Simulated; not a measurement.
# Th2Co4, r2SCAN: a self-consistent calculation at fixed positions

Program: an electronic-structure code (development build), plane waves with its own PAW datasets. The cell is disordered. It was generated, and needn't be a real material.

## Input

Lengths are in Å, energies in eV and positions fractional. Keys for the starting density, mixing and convergence are left out.

```yaml
crystal:
  lattice:
    - [5.639666, -0.322271, 0.565938]
    - [0.016328, 5.46318, -0.229067]
    - [1.011201, -0.361369, 5.528674]
  atoms:
    - { symbol: Th, position: [0.155813, 0.601874, 0.931529] }
    - { symbol: Th, position: [0.54447, 0.098026, 0.606987] }
    - { symbol: Co, position: [0.588638, 0.38385, 0.139422] }
    - { symbol: Co, position: [0.111237, 0.061324, 0.323935] }
    - { symbol: Co, position: [0.599868, 0.85673, 0.075025] }
    - { symbol: Co, position: [0.981678, 0.082382, 0.815898] }
kpoints:
  mp_grid: { grid: [4, 4, 4], shift: [0.0, 0.0, 0.5] }
magnetization:
  spin_polarized: false
scf:
  occupations: { method: fermi_dirac }
  lower_state_search: "off"
hamiltonian:
  pseudopotentials: { kind: paw }
  xc: r2scan
basis:
  ecutwfc: 500
```

## Result

- Free energy: -47007.5669 eV per cell, -7834.5945 eV per atom (its zero depends on the PAW datasets)
- Energy extrapolated to zero smearing: -47007.3173 eV per cell
- Valence electrons: 92
- k-points at the start of the run: 32
- Spin: not polarised

Electrons near each atom are the smooth valence density's integral over a sphere (radii in Å: Th 1.40, Co 1.39). The spheres may overlap, only waves up to 11 Å⁻¹ are summed, and the values aren't ionic charges.

| Atom | Electrons |
|---|---|
| Th 1 | 8.38 |
| Th 2 | 8.42 |
| Co 3 | 16.15 |
| Co 4 | 16.10 |
| Co 5 | 16.29 |
| Co 6 | 16.40 |

Long-wave Fourier components of the smooth valence density, as its integral over the cell times exp(-iG·r), in electrons:

| h k l | d, Å | Re | Im |
|---|---|---|---|
| 1 0 0 | 5.448 | -1.70 | 4.54 |
| 0 1 0 | 5.436 | 26.0 | -11.5 |
| 0 0 1 | 5.384 | 23.9 | -10.1 |
| 1 0 1 | 4.500 | -8.23 | 26.9 |
| 0 1 -1 | 4.015 | -8.22 | 4.61 |
| 1 -1 0 | 3.907 | 17.3 | 4.46 |
| 1 1 0 | 3.791 | 16.5 | -9.40 |
| 0 1 1 | 3.660 | -6.97 | 13.1 |
| 1 -1 1 | 3.654 | -14.9 | 2.61 |
| 1 0 -1 | 3.390 | -11.1 | -3.57 |
| 1 1 1 | 3.305 | -7.95 | 2.33 |
| 1 1 -1 | 2.929 | 9.48 | 2.44 |
| 1 -1 -1 | 2.827 | 13.2 | 16.7 |
| 2 0 1 | 2.756 | -16.8 | -7.79 |

This state isn't known to be the ground state.
